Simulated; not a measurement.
# PdSr2O3, PBE with spin-orbit coupling: a self-consistent calculation at fixed positions

Program: an electronic-structure code (development build), plane waves with its own PAW datasets. The cell is strained, with displaced atoms. It was generated, and needn't be a real material.

## Input

Lengths are in Å, energies in eV and positions fractional. Keys for the starting density, mixing and convergence are left out.

```yaml
crystal:
  lattice:
    - [0.00782, 4.08463, 0.000435]
    - [3.664962, 0.00694, -0.006295]
    - [1.847827, 2.045085, -6.570854]
  atoms:
    - { symbol: Pd, position: [0.501522, 0.972002, 0.010456], spin: 1, spin_axis: [0.25933, 0.28701, -0.92216] }
    - { symbol: Sr, position: [0.117056, 0.624031, 0.694423] }
    - { symbol: Sr, position: [0.844179, 0.373047, 0.296624] }
    - { symbol: O, position: [0.300803, 0.838947, 0.321868] }
    - { symbol: O, position: [0.659847, 0.173198, 0.670619] }
    - { symbol: O, position: [0.005479, 0.981736, 0.990808] }
kpoints:
  mp_grid: { grid: [5, 5, 3], shift: [0.0, 0.5, 0.5] }
magnetization:
  noncollinear: true
  spin_orbit: true
scf:
  occupations: { method: gaussian, width: 0.031 }
hamiltonian:
  pseudopotentials: { kind: paw_fr }
  xc: pbe
basis:
  ecutwfc: 420
```

## Result

- Free energy: -15771.4701 eV per cell, -2628.5783 eV per atom (its zero depends on the PAW datasets)
- Energy extrapolated to zero smearing: -15771.4701 eV per cell
- Valence electrons: 56
- k-points at the start of the run: 75
- Spin: spinor wavefunctions, with every site's spin moment under 0.01 μB

Electrons near each atom are the smooth valence density's integral over a sphere (radii in Å: Pd 1.40, Sr 1.40, O 0.95). The spheres may overlap, only waves up to 11 Å⁻¹ are summed, and the values aren't ionic charges.

| Atom | Electrons |
|---|---|
| Pd 1 | 17.40 |
| Sr 2 | 8.08 |
| Sr 3 | 8.08 |
| O 4 | 5.60 |
| O 5 | 5.57 |
| O 6 | 5.65 |

Long-wave Fourier components of the smooth valence density, as the integral over the cell of the density times exp(-iG·r), in electrons:

| h k l | d, Å | Re | Im |
|---|---|---|---|
| 0 0 1 | 6.568 | 11.5 | -0.97 |
| 1 0 0 | 3.901 | -5.06 | 0.38 |
| 1 0 1 | 3.900 | -8.61 | 1.15 |
| 0 1 1 | 3.533 | 18.0 | 2.02 |
| 0 1 0 | 3.527 | 14.6 | 2.54 |
| 0 0 2 | 3.284 | 3.15 | -1.84 |
| 1 0 -1 | 2.987 | -6.59 | -0.97 |
| 1 0 2 | 2.986 | -7.07 | 1.94 |
| 0 1 2 | 2.815 | 14.9 | 1.96 |
| 0 1 -1 | 2.806 | 13.9 | 3.24 |
| 1 1 1 | 2.733 | -22.7 | -2.67 |
| 1 -1 0 | 2.723 | -22.7 | -0.94 |
| 1 1 2 | 2.526 | 0.56 | 1.53 |
| 1 1 0 | 2.521 | -0.71 | -0.86 |

This state isn't known to be the ground state.
